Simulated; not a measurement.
# PbNiSe6, a composed functional: a self-consistent calculation at fixed positions

Program: an electronic-structure code (development build), plane waves with its own PAW datasets. The cell is a known structure type with other elements put in, then strained and with its atoms displaced. It was generated, and needn't be a real material.

## Input

Lengths are in Å, energies in eV and positions fractional. Keys for the starting density, mixing and convergence are left out.

```yaml
crystal:
  lattice:
    - [3.457616, 5.422578, 0.172411]
    - [-3.242935, 5.298633, -0.157088]
    - [0.223577, -3.565809, 5.696891]
  atoms:
    - { symbol: Pb, position: [0.490913, 0.508322, 0.495091] }
    - { symbol: Ni, position: [0.008455, 0.995493, 0.008451] }
    - { symbol: Se, position: [0.231431, 0.637843, 0.746535] }
    - { symbol: Se, position: [0.924378, 0.234879, 0.77095] }
    - { symbol: Se, position: [0.614951, 0.928679, 0.778492] }
    - { symbol: Se, position: [0.763059, 0.394642, 0.234244] }
    - { symbol: Se, position: [0.09276, 0.749771, 0.245853] }
    - { symbol: Se, position: [0.386532, 0.102965, 0.244862] }
kpoints:
  mp_grid: { grid: [2, 2, 2], shift: [0, 0, 0] }
magnetization:
  spin_polarized: false
scf:
  occupations: { method: cold, width: 0.2584 }
hamiltonian:
  pseudopotentials: { kind: paw }
  xc:
    exchange: pbe
    correlation: pbe
    exx: [{ coeff: 0.237, omega: 1.049 }, { coeff: 0.042 }]
basis:
  ecutwfc: 420
```

## Result

The hybrid ran on the mesh above. Its free energy and density were then corrected to a 3×4×3 mesh, by adding the change that a PBE run showed between the two meshes.

- Free energy: -50563.4067 eV per cell, -6320.4258 eV per atom (its zero depends on the PAW datasets)
- Valence electrons: 128
- k-points at the start of the run: 8
- Spin: not polarised

Electrons near each atom are the smooth valence density's integral over a sphere (radii in Å: Pb 1.40, Ni 1.38, Se 1.40). The spheres may overlap, only waves up to 11 Å⁻¹ are summed, and the values aren't ionic charges.

| Atom | Electrons |
|---|---|
| Pb 1 | 12.30 |
| Ni 2 | 17.79 |
| Se 3 | 14.93 |
| Se 4 | 14.67 |
| Se 5 | 14.80 |
| Se 6 | 14.83 |
| Se 7 | 14.75 |
| Se 8 | 14.89 |

Long-wave Fourier components of the smooth valence density, as its integral over the cell times exp(-iG·r), in electrons:

| h k l | d, Å | Re | Im |
|---|---|---|---|
| 0 0 1 | 5.681 | 11.4 | -1.51 |
| 1 0 0 | 5.609 | 10.9 | -2.70 |
| 0 1 0 | 5.166 | 10.2 | 0.78 |
| 1 1 -1 | 5.111 | 7.34 | -3.59 |
| 0 1 -1 | 4.851 | 33.8 | -5.58 |
| 1 0 -1 | 4.592 | 29.9 | 2.44 |
| 1 1 0 | 4.536 | 30.4 | 0.96 |
| 1 0 1 | 3.578 | 19.1 | 3.55 |
| 1 -1 0 | 3.335 | -12.5 | -1.92 |
| 1 1 -2 | 3.335 | 17.4 | 2.71 |
| 0 1 1 | 3.254 | 18.8 | 1.70 |
| 2 1 -1 | 3.200 | -13.6 | 1.97 |
| 1 2 -1 | 3.100 | -6.76 | 1.08 |
| 0 1 -2 | 3.022 | 2.30 | -2.48 |

This state isn't known to be the ground state.
